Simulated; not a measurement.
# Sn2Cd2S8Li4, r2SCAN: a self-consistent calculation at fixed positions

Program: an electronic-structure code (development build), plane waves with its own PAW datasets. The cell is a known structure type with other elements put in, at an estimated volume, with no exact symmetry. It was generated, and needn't be a real material.

## Input

Lengths are in Å, energies in eV and positions fractional. Keys for the starting density, mixing and convergence are left out.

```yaml
crystal:
  lattice:
    - [8.09092573, -0.03698313, -0.01931854]
    - [-0.03239468, 6.95580315, -0.02165464]
    - [-0.01575636, -0.02016418, 6.63657499]
  atoms:
    - { symbol: Sn, position: [0.492507, 0.184852, 0.803893] }
    - { symbol: Sn, position: [0.996336, 0.847368, 0.304837] }
    - { symbol: Cd, position: [0.504154, 0.848724, 0.292713] }
    - { symbol: Cd, position: [0.025879, 0.16508, 0.812082] }
    - { symbol: S, position: [0.500566, 0.198951, 0.172408] }
    - { symbol: S, position: [0.990868, 0.810756, 0.649656] }
    - { symbol: S, position: [0.517936, 0.821643, 0.703025] }
    - { symbol: S, position: [0.003928, 0.142089, 0.189796] }
    - { symbol: S, position: [0.254799, 0.336631, 0.670782] }
    - { symbol: S, position: [0.230374, 0.665582, 0.175598] }
    - { symbol: S, position: [0.724895, 0.362094, 0.687863] }
    - { symbol: S, position: [0.772961, 0.679524, 0.193577] }
    - { symbol: Li, position: [0.261994, 0.32667, 0.283739] }
    - { symbol: Li, position: [0.259048, 0.668142, 0.790743] }
    - { symbol: Li, position: [0.754704, 0.326026, 0.32989] }
    - { symbol: Li, position: [0.735749, 0.668395, 0.784458] }
kpoints:
  mp_grid: { grid: [3, 3, 3], shift: [0.0, 0.0, 0.5] }
magnetization:
  spin_polarized: false
scf:
  occupations: { method: methfessel_paxton, width: 0.0811 }
  lower_state_search: "off"
hamiltonian:
  pseudopotentials: { kind: paw }
  xc: r2scan
basis:
  ecutwfc: 500
```

## Result

- Free energy: -36695.3079 eV per cell, -2293.4567 eV per atom (its zero depends on the PAW datasets)
- Energy extrapolated to zero smearing: -36695.3079 eV per cell
- Valence electrons: 128
- k-points at the start of the run: 14
- Spin: not polarised

Electrons near each atom are the smooth valence density's integral over a sphere (radii in Å: Sn 1.40, Cd 1.40, S 1.32, Li 1.40). The spheres may overlap, only waves up to 11 Å⁻¹ are summed, and the values aren't ionic charges.

| Atom | Electrons |
|---|---|
| Sn 1 | 12.27 |
| Sn 2 | 12.67 |
| Cd 3 | 18.62 |
| Cd 4 | 18.67 |
| S 5 | 5.39 |
| S 6 | 5.41 |
| S 7 | 5.30 |
| S 8 | 5.54 |
| S 9 | 5.43 |
| S 10 | 5.34 |
| S 11 | 5.38 |
| S 12 | 5.45 |
| Li 13 | 2.86 |
| Li 14 | 2.74 |
| Li 15 | 2.70 |
| Li 16 | 3.16 |

Long-wave Fourier components of the smooth valence density, as the integral over the cell of the density times exp(-iG·r), in electrons:

| h k l | d, Å | Re | Im |
|---|---|---|---|
| 1 0 0 | 8.091 | -0.30 | -2.06 |
| 0 1 0 | 6.955 | 25.0 | -0.66 |
| 0 0 1 | 6.636 | 0.93 | -0.89 |
| 1 -1 0 | 5.299 | 6.89 | 5.43 |
| 1 1 0 | 5.250 | -2.89 | -7.75 |
| 1 0 -1 | 5.143 | -0.21 | -10.6 |
| 1 0 1 | 5.119 | 5.02 | 5.58 |
| 0 1 -1 | 4.816 | -35.1 | -8.68 |
| 0 1 1 | 4.787 | 36.7 | -18.7 |
| 1 -1 1 | 4.144 | 3.63 | 10.3 |
| 1 -1 -1 | 4.138 | 0.41 | -6.89 |
| 1 1 -1 | 4.133 | -1.48 | -6.28 |
| 1 1 1 | 4.102 | 4.46 | 2.23 |
| 2 0 0 | 4.045 | 41.9 | -5.64 |

This state isn't known to be the ground state.
